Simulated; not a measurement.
# SiO2Ag2, PBE: a self-consistent calculation at fixed positions

Program: an electronic-structure code (development build), plane waves with its own PAW datasets. The cell is a known structure type with other elements put in, at an estimated volume. It was generated, and needn't be a real material.

## Input

Lengths are in Å, energies in eV and positions fractional. Keys for the starting density, mixing and convergence are left out.

```yaml
crystal:
  lattice:
    - [0.0, 2.971692, 0.0]
    - [2.573583, -1.485846, 0.0]
    - [-0.857854, 1.485846, -8.187011]
  atoms:
    - { symbol: Si, position: [0.0, 0.0, 0.0] }
    - { symbol: O, position: [0.3894, 0.6521, 0.8733] }
    - { symbol: O, position: [0.6106, 0.3479, 0.1267] }
    - { symbol: Ag, position: [0.7911, 0.22333, 0.64113] }
    - { symbol: Ag, position: [0.2089, 0.77667, 0.35887] }
kpoints:
  mp_grid: { grid: [7, 7, 3], shift: [0.0, 0.0, 0.5] }
magnetization:
  spin_polarized: false
scf:
  occupations: { method: cold, width: 0.0714 }
  lower_state_search: "off"
hamiltonian:
  pseudopotentials: { kind: paw }
  xc: pbe
basis:
  ecutwfc: 420
```

## Result

- Free energy: -16950.7750 eV per cell, -3390.1550 eV per atom (its zero depends on the PAW datasets)
- Energy extrapolated to zero smearing: -16950.7748 eV per cell
- Valence electrons: 54
- k-points at the start of the run: 74
- Spin: not polarised

Electrons near each atom are the smooth valence density's integral over a sphere (radii in Å: Si 1.40, O 0.95, Ag 1.40). The spheres may overlap, only waves up to 11 Å⁻¹ are summed, and the values aren't ionic charges.

| Atom | Electrons |
|---|---|
| Si 1 | 4.00 |
| O 2 | 5.67 |
| O 3 | 5.67 |
| Ag 4 | 18.04 |
| Ag 5 | 18.04 |

Long-wave Fourier components of the smooth valence density, as its integral over the cell times exp(-iG·r), in electrons:

| h k l | d, Å | Re | Im |
|---|---|---|---|
| 0 0 1 | 8.187 | -11.3 | 0.00 |
| 0 0 2 | 4.093 | -4.37 | 0.00 |
| 0 0 3 | 2.729 | 15.5 | 0.00 |
| 0 1 0 | 2.560 | -0.33 | 0.00 |
| 1 0 0 | 2.560 | 0.11 | 0.00 |
| 1 -1 1 | 2.560 | 0.11 | 0.00 |
| 0 1 -1 | 2.519 | -17.1 | 0.00 |
| 1 0 1 | 2.519 | -20.1 | 0.00 |
| 1 -1 0 | 2.519 | -20.0 | 0.00 |
| 0 1 1 | 2.373 | 6.62 | 0.00 |
| 1 0 -1 | 2.373 | 5.09 | 0.00 |
| 1 -1 2 | 2.373 | 5.09 | 0.00 |
| 0 1 -2 | 2.280 | 24.5 | 0.00 |
| 1 0 2 | 2.280 | 22.5 | 0.00 |

This state isn't known to be the ground state.
